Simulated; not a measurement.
# RhCrS2, r2SCAN: a self-consistent calculation at fixed positions

Program: an electronic-structure code (development build), plane waves with its own PAW datasets. The cell is a known structure type with other elements put in, then strained and with its atoms displaced. It was generated, and needn't be a real material.

## Input

Lengths are in Å, energies in eV and positions fractional. Keys for the starting density, mixing and convergence are left out.

```yaml
crystal:
  lattice:
    - [1.671297, 2.945839, 0.008716]
    - [-1.656688, 2.937405, 0.042396]
    - [-1.730753, 1.036946, 7.057587]
  atoms:
    - { symbol: Rh, position: [0.807776, 0.34911, 0.488662] }
    - { symbol: Cr, position: [0.328888, 0.331222, 0.998731] }
    - { symbol: S, position: [0.971179, 0.12551, 0.818928] }
    - { symbol: S, position: [0.706594, 0.564599, 0.172521] }
kpoints:
  mp_grid: { grid: [6, 6, 3], shift: [0.5, 0.0, 0.5] }
magnetization:
  spin_polarized: false
scf:
  occupations: { method: fermi_dirac, width: 0.0329 }
  lower_state_search: "off"
hamiltonian:
  pseudopotentials: { kind: paw }
  xc: r2scan
basis:
  ecutwfc: 500
```

## Result

- Free energy: -11609.9182 eV per cell, -2902.4796 eV per atom (its zero depends on the PAW datasets)
- Energy extrapolated to zero smearing: -11609.9062 eV per cell
- Valence electrons: 43
- k-points at the start of the run: 54
- Spin: not polarised

Electrons near each atom are the smooth valence density's integral over a sphere (radii in Å: Rh 1.40, Cr 1.40, S 1.32). The spheres may overlap, only waves up to 11 Å⁻¹ are summed, and the values aren't ionic charges.

| Atom | Electrons |
|---|---|
| Rh 1 | 16.09 |
| Cr 2 | 13.91 |
| S 3 | 5.59 |
| S 4 | 5.70 |

Long-wave Fourier components of the smooth valence density, as its integral over the cell times exp(-iG·r), in electrons:

| h k l | d, Å | Re | Im |
|---|---|---|---|
| 0 0 1 | 7.030 | 1.89 | -0.88 |
| 0 0 2 | 3.515 | 18.2 | 1.68 |
| 1 1 0 | 2.906 | 2.47 | -4.74 |
| 0 1 1 | 2.873 | 3.07 | 3.97 |
| 1 0 0 | 2.872 | 1.04 | 4.32 |
| 1 1 1 | 2.846 | -11.3 | 16.0 |
| 1 0 -1 | 2.805 | -9.49 | -18.4 |
| 0 1 0 | 2.769 | -10.6 | -16.5 |
| 0 1 2 | 2.562 | -6.43 | -12.6 |
| 1 1 -1 | 2.550 | -7.69 | 12.1 |
| 1 0 1 | 2.533 | -4.68 | -13.0 |
| 1 1 2 | 2.433 | 0.05 | 2.86 |
| 1 0 -2 | 2.401 | -1.51 | -1.99 |
| 0 1 -1 | 2.356 | -0.12 | -2.59 |

This state isn't known to be the ground state.
